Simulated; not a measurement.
# O4In2Ag2, r2SCAN: a self-consistent calculation at fixed positions

Program: an electronic-structure code (development build), plane waves with its own PAW datasets. The cell matches entry 1509396 of the Crystallography Open Database, at 0.991 times its volume per atom.

## Input

Lengths are in Å, energies in eV and positions fractional. Keys for the starting density, mixing and convergence are left out.

```yaml
crystal:
  lattice:
    - [1.671469, 2.895066, 0.0]
    - [-1.671469, 2.895066, 0.0]
    - [0.0, 0.0, 12.655907]
  atoms:
    - { symbol: O, position: [0.3333, 0.3334, 0.0851] }
    - { symbol: O, position: [0.6666, 0.6667, 0.5851] }
    - { symbol: O, position: [0.3333, 0.3334, 0.4149] }
    - { symbol: O, position: [0.6667, 0.6667, 0.9149] }
    - { symbol: In, position: [0.0, 0.0, 0.0] }
    - { symbol: In, position: [0.0, 0.0, 0.5] }
    - { symbol: Ag, position: [0.3333, 0.3334, 0.25] }
    - { symbol: Ag, position: [0.6666, 0.6667, 0.75] }
kpoints:
  mp_grid: { grid: [6, 6, 2], shift: [0.0, 0.0, 0.5] }
magnetization:
  spin_polarized: false
scf:
  occupations: { method: fermi_dirac }
  lower_state_search: "off"
hamiltonian:
  pseudopotentials: { kind: paw }
  xc: r2scan
basis:
  ecutwfc: 500
```

## Result

- Free energy: -28705.3303 eV per cell, -3588.1663 eV per atom (its zero depends on the PAW datasets)
- Energy extrapolated to zero smearing: -28705.3290 eV per cell
- Valence electrons: 88
- k-points at the start of the run: 36
- Spin: not polarised

Electrons near each atom are the smooth valence density's integral over a sphere (radii in Å: O 0.95, In 1.40, Ag 1.40). The spheres may overlap, only waves up to 11 Å⁻¹ are summed, and the values aren't ionic charges.

| Atom | Electrons |
|---|---|
| O 1 | 5.69 |
| O 2 | 5.69 |
| O 3 | 5.69 |
| O 4 | 5.69 |
| In 5 | 11.51 |
| In 6 | 11.51 |
| Ag 7 | 18.07 |
| Ag 8 | 18.07 |

Long-wave Fourier components of the smooth valence density, as the integral over the cell of the density times exp(-iG·r), in electrons:

| h k l | d, Å | Re | Im |
|---|---|---|---|
| 0 0 2 | 6.328 | -1.09 | 0.00 |
| 0 0 4 | 3.164 | 32.0 | 0.00 |
| 0 1 0 | 2.895 | -6.55 | 0.01 |
| 1 0 0 | 2.895 | -6.55 | -0.01 |
| 1 1 0 | 2.895 | -6.54 | 0.00 |
| 0 1 1 | 2.822 | -28.5 | 0.01 |
| 0 1 -1 | 2.822 | 28.5 | -0.01 |
| 1 0 1 | 2.822 | -28.5 | -0.01 |
| 1 0 -1 | 2.822 | 28.5 | 0.01 |
| 1 1 1 | 2.822 | 28.5 | 0.00 |
| 1 1 -1 | 2.822 | -28.5 | 0.00 |
| 0 1 2 | 2.633 | 20.8 | 0.00 |
| 0 1 -2 | 2.633 | 20.8 | 0.00 |
| 1 0 2 | 2.633 | 20.8 | 0.00 |

This state isn't known to be the ground state.
